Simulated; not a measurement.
# MoBa2ZnO6, HSE06: a self-consistent calculation at fixed positions

Program: an electronic-structure code (development build), plane waves with its own PAW datasets. The cell is a known structure type with other elements put in, then strained and with its atoms displaced. It was generated, and needn't be a real material. It carries a charge of +1 e.

## Input

Lengths are in Å, energies in eV and positions fractional. Keys for the starting density, mixing and convergence are left out.

```yaml
crystal:
  lattice:
    - [-0.081183, 4.089052, 4.056806]
    - [3.92862, -0.024068, 3.999691]
    - [3.961291, 4.064608, -0.05674]
  atoms:
    - { symbol: Mo, position: [0.013257, 0.010387, 0.994183] }
    - { symbol: Ba, position: [0.210368, 0.287689, 0.236459] }
    - { symbol: Ba, position: [0.766015, 0.742585, 0.80312] }
    - { symbol: Zn, position: [0.496608, 0.521084, 0.476477] }
    - { symbol: O, position: [0.760188, 0.175838, 0.249651] }
    - { symbol: O, position: [0.229155, 0.783593, 0.233844] }
    - { symbol: O, position: [0.236925, 0.769584, 0.784503] }
    - { symbol: O, position: [0.773602, 0.215639, 0.789051] }
    - { symbol: O, position: [0.227014, 0.231488, 0.761521] }
    - { symbol: O, position: [0.788831, 0.786288, 0.187821] }
kpoints:
  mp_grid: { grid: [2, 3, 2], shift: [0, 0, 0] }
magnetization:
  spin_polarized: false
scf:
  occupations: { method: fermi_dirac, width: 0.0112 }
hamiltonian:
  pseudopotentials: { kind: paw }
  xc: hse06
total_charge: 1
basis:
  ecutwfc: 420
```

## Result

The hybrid ran on the mesh above. Its free energy and density were then corrected to a 4×4×4 mesh, by adding the change that a PBE run showed between the two meshes.

- Free energy: -23603.4172 eV per cell, -2360.3417 eV per atom (its zero depends on the PAW datasets)
- Valence electrons: 81
- k-points at the start of the run: 8
- Spin: not polarised

Electrons near each atom are the smooth valence density's integral over a sphere (radii in Å: Mo 1.40, Ba 1.40, Zn 1.40, O 0.95). The spheres may overlap, only waves up to 11 Å⁻¹ are summed, and the values aren't ionic charges.

| Atom | Electrons |
|---|---|
| Mo 1 | 15.26 |
| Ba 2 | 7.37 |
| Ba 3 | 7.42 |
| Zn 4 | 10.97 |
| O 5 | 5.82 |
| O 6 | 5.76 |
| O 7 | 5.78 |
| O 8 | 5.75 |
| O 9 | 5.80 |
| O 10 | 5.78 |

Long-wave Fourier components of the smooth valence density, as the integral over the cell of the density times exp(-iG·r), in electrons:

| h k l | d, Å | Re | Im |
|---|---|---|---|
| 1 0 0 | 4.732 | 6.89 | -1.05 |
| 0 0 1 | 4.694 | 8.50 | -1.22 |
| 0 1 0 | 4.642 | 5.91 | 1.29 |
| 1 1 1 | 4.605 | 3.38 | -0.86 |
| 1 0 1 | 4.089 | 19.8 | 2.58 |
| 1 1 0 | 4.055 | 18.9 | 0.53 |
| 0 1 1 | 3.984 | 19.8 | 1.89 |
| 1 0 -1 | 2.883 | 13.9 | 0.57 |
| 0 1 -1 | 2.880 | 13.2 | 0.67 |
| 2 1 1 | 2.879 | 12.6 | 0.10 |
| 1 -1 0 | 2.871 | 13.6 | 3.61 |
| 1 1 2 | 2.837 | 12.6 | 2.87 |
| 1 2 1 | 2.803 | 14.2 | -5.78 |
| 2 0 1 | 2.473 | -5.72 | -1.92 |

This state isn't known to be the ground state.
